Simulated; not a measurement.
# Rh2Ge4Eu4, PBE: a self-consistent calculation at fixed positions

Program: an electronic-structure code (development build), plane waves with its own PAW datasets. The cell is a known structure type with other elements put in, then strained and with its atoms displaced. It was generated, and needn't be a real material.

## Input

Lengths are in Å, energies in eV and positions fractional. Keys for the starting density, mixing and convergence are left out.

```yaml
crystal:
  lattice:
    - [7.328306, -0.01056, 0.028309]
    - [-0.01056, 7.395226, 0.007733]
    - [0.016338, 0.004463, 4.238938]
  atoms:
    - { symbol: Rh, position: [0.004669, 0.000898, 0.992457] }
    - { symbol: Rh, position: [0.503262, 0.497996, 0.022719] }
    - { symbol: Ge, position: [0.380426, 0.882292, 0.005653] }
    - { symbol: Ge, position: [0.12607, 0.38579, 0.995939] }
    - { symbol: Ge, position: [0.61579, 0.117888, 0.997809] }
    - { symbol: Ge, position: [0.886592, 0.624585, 0.988171] }
    - { symbol: Eu, position: [0.182125, 0.679489, 0.500536] }
    - { symbol: Eu, position: [0.320386, 0.168702, 0.496624] }
    - { symbol: Eu, position: [0.816025, 0.327931, 0.503183] }
    - { symbol: Eu, position: [0.68133, 0.817641, 0.501295] }
kpoints:
  mp_grid: { grid: [3, 3, 4], shift: [0.0, 0.5, 0.0] }
magnetization:
  spin_polarized: false
scf:
  occupations: { method: fermi_dirac }
  lower_state_search: "off"
hamiltonian:
  pseudopotentials: { kind: paw }
  xc: pbe
basis:
  ecutwfc: 420
```

## Result

- Free energy: -65031.7830 eV per cell, -6503.1783 eV per atom (its zero depends on the PAW datasets)
- Energy extrapolated to zero smearing: -65030.0887 eV per cell
- Valence electrons: 158
- k-points at the start of the run: 19
- Spin: not polarised

Electrons near each atom are the smooth valence density's integral over a sphere (radii in Å: Rh 1.40, Ge 1.40, Eu 1.40). The spheres may overlap, only waves up to 11 Å⁻¹ are summed, and the values aren't ionic charges.

| Atom | Electrons |
|---|---|
| Rh 1 | 15.86 |
| Rh 2 | 15.88 |
| Ge 3 | 13.08 |
| Ge 4 | 13.04 |
| Ge 5 | 13.07 |
| Ge 6 | 13.07 |
| Eu 7 | 14.75 |
| Eu 8 | 14.76 |
| Eu 9 | 14.74 |
| Eu 10 | 14.75 |

Long-wave Fourier components of the smooth valence density, as its integral over the cell times exp(-iG·r), in electrons:

| h k l | d, Å | Re | Im |
|---|---|---|---|
| 0 1 0 | 7.395 | 0.22 | 1.23 |
| 1 0 0 | 7.328 | -0.69 | -0.99 |
| 1 -1 0 | 5.213 | -7.42 | -2.73 |
| 1 1 0 | 5.198 | -7.52 | -0.20 |
| 0 0 1 | 4.239 | 22.8 | -0.25 |
| 0 2 0 | 3.698 | 1.58 | -0.46 |
| 1 0 1 | 3.682 | -0.89 | 2.47 |
| 0 1 1 | 3.681 | 0.09 | 0.78 |
| 0 1 -1 | 3.674 | 0.44 | -1.63 |
| 2 0 0 | 3.664 | -1.26 | -1.32 |
| 1 0 -1 | 3.657 | 1.33 | -4.53 |
| 1 -2 0 | 3.305 | 2.45 | -1.53 |
| 1 2 0 | 3.297 | -2.87 | -1.95 |
| 1 1 1 | 3.296 | 8.06 | 0.15 |

This state isn't known to be the ground state.
